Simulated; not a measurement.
# SnLiNi2, PBE: a self-consistent calculation at fixed positions

Program: an electronic-structure code (development build), plane waves with its own PAW datasets. The cell is a known structure type with other elements put in, then strained and with its atoms displaced. It was generated, and needn't be a real material.

## Input

Lengths are in Å, energies in eV and positions fractional. Keys for the starting density, mixing and convergence are left out.

```yaml
crystal:
  lattice:
    - [-0.029617, 3.02062, 3.014809]
    - [3.01302, -0.008224, 2.993416]
    - [3.053988, 3.040195, -0.049192]
  atoms:
    - { symbol: Sn, position: [0.977286, 0.949973, 0.012974] }
    - { symbol: Li, position: [0.475685, 0.516681, 0.564485] }
    - { symbol: Ni, position: [0.395694, 0.233123, 0.304429] }
    - { symbol: Ni, position: [0.781315, 0.80326, 0.775646] }
kpoints:
  mp_grid: { grid: [5, 5, 5], shift: [0.5, 0.5, 0.5] }
magnetization:
  spin_polarized: false
scf:
  occupations: { method: methfessel_paxton, width: 0.1852 }
  lower_state_search: "off"
hamiltonian:
  pseudopotentials: { kind: paw }
  xc: pbe
basis:
  ecutwfc: 420
```

## Result

- Free energy: -17906.3680 eV per cell, -4476.5920 eV per atom (its zero depends on the PAW datasets)
- Energy extrapolated to zero smearing: -17906.3675 eV per cell
- Valence electrons: 53
- k-points at the start of the run: 63
- Spin: not polarised

Electrons near each atom are the smooth valence density's integral over a sphere (radii in Å: Sn 1.40, Li 1.40, Ni 1.38). The spheres may overlap, only waves up to 11 Å⁻¹ are summed, and the values aren't ionic charges.

| Atom | Electrons |
|---|---|
| Sn 1 | 12.97 |
| Li 2 | 3.24 |
| Ni 3 | 17.85 |
| Ni 4 | 18.02 |

Long-wave Fourier components of the smooth valence density, as its integral over the cell times exp(-iG·r), in electrons:

| h k l | d, Å | Re | Im |
|---|---|---|---|
| 0 0 1 | 3.549 | 4.79 | 0.72 |
| 1 0 0 | 3.519 | -1.68 | 6.47 |
| 0 1 0 | 3.486 | 13.0 | 2.32 |
| 1 1 1 | 3.473 | 10.5 | -1.19 |
| 0 1 1 | 3.048 | -15.8 | 10.8 |
| 1 0 1 | 3.034 | -6.96 | 18.0 |
| 1 1 0 | 3.028 | -12.0 | 20.7 |
| 1 0 -1 | 2.173 | 27.5 | -4.38 |
| 1 1 2 | 2.154 | 14.7 | -18.9 |
| 0 1 -1 | 2.153 | 27.8 | 5.57 |
| 1 -1 0 | 2.147 | 23.8 | -8.51 |
| 2 1 1 | 2.134 | 8.00 | -15.8 |
| 1 2 1 | 2.124 | 16.9 | -16.0 |
| 0 1 2 | 1.851 | 3.03 | 2.32 |

This state isn't known to be the ground state.
